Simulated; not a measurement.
# Mo2Ta2N2, a composed functional: a self-consistent calculation at fixed positions

Program: an electronic-structure code (development build), plane waves with its own PAW datasets. The cell is strained, with displaced atoms. It was generated, and needn't be a real material.

## Input

Lengths are in Å, energies in eV and positions fractional. Keys for the starting density, mixing and convergence are left out.

```yaml
crystal:
  lattice:
    - [3.010283, -0.003226, -0.000767]
    - [-0.003226, 3.005356, 0.001273]
    - [-0.001942, 0.003223, 7.610978]
  atoms:
    - { symbol: Mo, position: [0.956702, 0.54066, 0.890864] }
    - { symbol: Mo, position: [0.475392, 0.01793, 0.096] }
    - { symbol: Ta, position: [0.989741, 0.529424, 0.334784] }
    - { symbol: Ta, position: [0.475007, 0.977932, 0.675891] }
    - { symbol: "N", position: [0.029185, 0.495335, 0.61404] }
    - { symbol: "N", position: [0.506555, 0.01402, 0.385887] }
kpoints:
  mp_grid: { grid: [6, 6, 3], shift: [0.5, 0.0, 0.0] }
magnetization:
  spin_polarized: false
scf:
  occupations: { method: gaussian, width: 0.0475 }
  lower_state_search: "off"
hamiltonian:
  pseudopotentials: { kind: paw }
  xc: { exchange: r2scan, correlation: pbe }
basis:
  ecutwfc: 500
```

## Result

- Free energy: -30592.7616 eV per cell, -5098.7936 eV per atom (its zero depends on the PAW datasets)
- Energy extrapolated to zero smearing: -30592.7613 eV per cell
- Valence electrons: 64
- k-points at the start of the run: 54
- Spin: not polarised

Electrons near each atom are the smooth valence density's integral over a sphere (radii in Å: Mo 1.40, Ta 1.40, N 1.02). The spheres may overlap, only waves up to 11 Å⁻¹ are summed, and the values aren't ionic charges.

| Atom | Electrons |
|---|---|
| Mo 1 | 13.34 |
| Mo 2 | 13.12 |
| Ta 3 | 11.74 |
| Ta 4 | 11.88 |
| N 5 | 5.28 |
| N 6 | 5.23 |

Long-wave Fourier components of the smooth valence density, as its integral over the cell times exp(-iG·r), in electrons:

| h k l | d, Å | Re | Im |
|---|---|---|---|
| 0 0 1 | 7.611 | 2.19 | 1.21 |
| 0 0 2 | 3.805 | -2.62 | 1.06 |
| 1 0 0 | 3.010 | -0.18 | -0.22 |
| 0 1 0 | 3.005 | 0.25 | 2.87 |
| 1 0 -1 | 2.800 | -0.66 | -0.81 |
| 1 0 1 | 2.799 | -0.99 | 3.16 |
| 0 1 1 | 2.796 | -0.71 | -2.01 |
| 0 1 -1 | 2.795 | 2.36 | 2.24 |
| 0 0 3 | 2.537 | 8.92 | -1.61 |
| 1 0 -2 | 2.361 | 3.42 | -12.9 |
| 1 0 2 | 2.360 | -4.25 | 13.3 |
| 0 1 2 | 2.360 | -1.73 | -13.9 |
| 0 1 -2 | 2.358 | 2.47 | 12.2 |
| 1 -1 0 | 2.129 | -21.2 | -4.33 |

This state isn't known to be the ground state.
